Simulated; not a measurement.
# Sc4Ru4, a composed functional: a self-consistent calculation at fixed positions

Program: an electronic-structure code (development build), plane waves with its own PAW datasets. The cell is strained, with displaced atoms. It was generated, and needn't be a real material.

## Input

Lengths are in Å, energies in eV and positions fractional. Keys for the starting density, mixing and convergence are left out.

```yaml
crystal:
  lattice:
    - [3.241488, 3.199381, -3.216268]
    - [-3.26914, 3.195778, 3.185012]
    - [3.233213, -0.029454, 3.178539]
  atoms:
    - { symbol: Sc, position: [0.24094, 0.254272, 0.514291] }
    - { symbol: Sc, position: [0.740869, 0.729926, 0.506325] }
    - { symbol: Sc, position: [0.51844, 0.998104, 0.00439] }
    - { symbol: Sc, position: [0.000204, 0.494178, 0.003405] }
    - { symbol: Ru, position: [0.981336, 0.99577, 0.983901] }
    - { symbol: Ru, position: [0.505604, 0.507473, 0.022916] }
    - { symbol: Ru, position: [0.750708, 0.258883, 0.474056] }
    - { symbol: Ru, position: [0.227254, 0.747141, 0.477417] }
kpoints:
  mp_grid: { grid: [4, 4, 4], shift: [0.0, 0.5, 0.5] }
magnetization:
  spin_polarized: false
scf:
  occupations: { method: fermi_dirac, width: 0.032 }
  lower_state_search: "off"
hamiltonian:
  pseudopotentials: { kind: paw }
  xc:
    exchange: { pbe: { weight: 1.0, kappa: 1.015, mu: 0.1282 } }
    correlation: pbe
basis:
  ecutwfc: 420
```

## Result

- Free energy: -31695.0528 eV per cell, -3961.8816 eV per atom (its zero depends on the PAW datasets)
- Energy extrapolated to zero smearing: -31695.0389 eV per cell
- Valence electrons: 108
- k-points at the start of the run: 32
- Spin: not polarised

Electrons near each atom are the smooth valence density's integral over a sphere (radii in Å: Sc 1.40, Ru 1.40). The spheres may overlap, only waves up to 11 Å⁻¹ are summed, and the values aren't ionic charges.

| Atom | Electrons |
|---|---|
| Sc 1 | 9.82 |
| Sc 2 | 9.93 |
| Sc 3 | 9.87 |
| Sc 4 | 9.91 |
| Ru 5 | 15.16 |
| Ru 6 | 15.18 |
| Ru 7 | 15.20 |
| Ru 8 | 15.15 |

Long-wave Fourier components of the smooth valence density, as its integral over the cell times exp(-iG·r), in electrons:

| h k l | d, Å | Re | Im |
|---|---|---|---|
| 1 0 0 | 5.240 | 1.97 | 3.23 |
| 0 1 0 | 5.235 | -2.36 | 0.73 |
| 1 -1 0 | 4.565 | 0.08 | 0.59 |
| 0 0 1 | 4.533 | 0.14 | -3.75 |
| 0 1 -1 | 3.462 | 1.79 | -2.12 |
| 1 0 -1 | 3.430 | -2.08 | -0.13 |
| 1 0 1 | 3.427 | -1.00 | 4.84 |
| 0 1 1 | 3.393 | 2.10 | 3.25 |
| 1 -1 1 | 3.244 | 13.6 | 7.84 |
| 1 1 0 | 3.197 | 14.1 | 0.69 |
| 1 -1 -1 | 3.189 | 14.1 | -0.01 |
| 2 -1 0 | 2.749 | -1.42 | 0.63 |
| 1 -2 0 | 2.747 | -1.72 | 0.51 |
| 1 1 -1 | 2.629 | 0.03 | 4.61 |

This state isn't known to be the ground state.
